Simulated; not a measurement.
# Fe2Ti2O6, PBE +U: a self-consistent calculation at fixed positions

Program: an electronic-structure code (development build), plane waves with its own PAW datasets. The cell matches entry 9000909 of the Crystallography Open Database, at 0.979 times its volume per atom.

## Input

Lengths are in Å, energies in eV and positions fractional. Keys for the starting density, mixing and convergence are left out.

```yaml
crystal:
  lattice:
    - [2.54580662, 1.46982602, 4.69544442]
    - [-2.54580662, 1.46982602, 4.69544442]
    - [0.0, -2.93964211, 4.69544442]
  atoms:
    - { symbol: Fe, position: [0.35689, 0.35689, 0.35689], spin: 4.0 }
    - { symbol: Fe, position: [0.64311, 0.64311, 0.64311], spin: 4.0 }
    - { symbol: Ti, position: [0.14722, 0.14722, 0.14722], spin: 1.0 }
    - { symbol: Ti, position: [0.85278, 0.85278, 0.85278], spin: -1.0 }
    - { symbol: O, position: [0.56415, 0.95076, 0.21997] }
    - { symbol: O, position: [0.21997, 0.56415, 0.95076] }
    - { symbol: O, position: [0.95076, 0.21997, 0.56415] }
    - { symbol: O, position: [0.43585, 0.04924, 0.78003] }
    - { symbol: O, position: [0.78003, 0.43585, 0.04924] }
    - { symbol: O, position: [0.04924, 0.78003, 0.43585] }
kpoints:
  mp_grid: { grid: [4, 4, 4], shift: [0.0, 0.0, 0.0] }
magnetization:
  spin_polarized: true
scf:
  occupations: { method: gaussian, width: 0.2469 }
hamiltonian:
  pseudopotentials: { kind: paw }
  xc: pbe
  hubbard:
    projectors: all-electron-ortho-atomic
    sites:
      - { species: Fe, l: d, u: 2.85, j: 0.58 }
      - { species: Ti, l: d, u: 7.3, j: 0.41 }
total_charge: -1
basis:
  ecutwfc: 420
```

## Result

- Free energy: -17346.7421 eV per cell, -1734.6742 eV per atom (its zero depends on the PAW datasets)
- Energy extrapolated to zero smearing: -17346.7421 eV per cell
- Valence electrons: 93
- k-points at the start of the run: 36 (the crystal's symmetry wasn't imposed)
- Spin: collinear
- Total spin moment of the cell: about 7.0 μB

Electrons near each atom are the smooth valence density's integral over a sphere (radii in Å: Fe 1.40, Ti 1.40, O 0.95). The spheres may overlap, only waves up to 11 Å⁻¹ are summed, and the values aren't ionic charges. The spin moments are the program's own, from other spheres that don't overlap.

| Atom | Electrons | Spin moment, μB |
|---|---|---|
| Fe 1 | 15.52 | 3.33 |
| Fe 2 | 15.52 | 3.33 |
| Ti 3 | 12.20 | -0.61 |
| Ti 4 | 12.04 | 0.07 |
| O 5 | 5.83 | 0.07 |
| O 6 | 5.83 | 0.05 |
| O 7 | 5.83 | 0.06 |
| O 8 | 5.84 | 0.07 |
| O 9 | 5.84 | 0.09 |
| O 10 | 5.84 | 0.08 |

Long-wave Fourier components of the smooth valence density, as its integral over the cell times exp(-iG·r), in electrons:

| h k l | d, Å | Re | Im |
|---|---|---|---|
| 1 1 1 | 4.695 | 4.08 | -0.10 |
| 0 1 0 | 4.208 | -3.33 | -0.13 |
| 1 0 0 | 4.208 | -3.33 | -0.10 |
| 0 0 1 | 4.208 | -3.33 | -0.07 |
| 1 1 0 | 3.737 | -13.3 | -0.12 |
| 0 1 1 | 3.737 | -13.3 | -0.14 |
| 1 0 1 | 3.737 | -13.3 | -0.18 |
| 1 2 1 | 2.752 | -28.5 | -0.02 |
| 2 1 1 | 2.752 | -28.4 | 0.03 |
| 1 1 2 | 2.752 | -28.5 | 0.12 |
| 0 1 -1 | 2.546 | 21.6 | 0.00 |
| 1 0 -1 | 2.546 | 21.5 | 0.02 |
| 1 -1 0 | 2.546 | 21.4 | -0.02 |
| 2 2 1 | 2.374 | 1.95 | 0.27 |

This state isn't known to be the ground state.
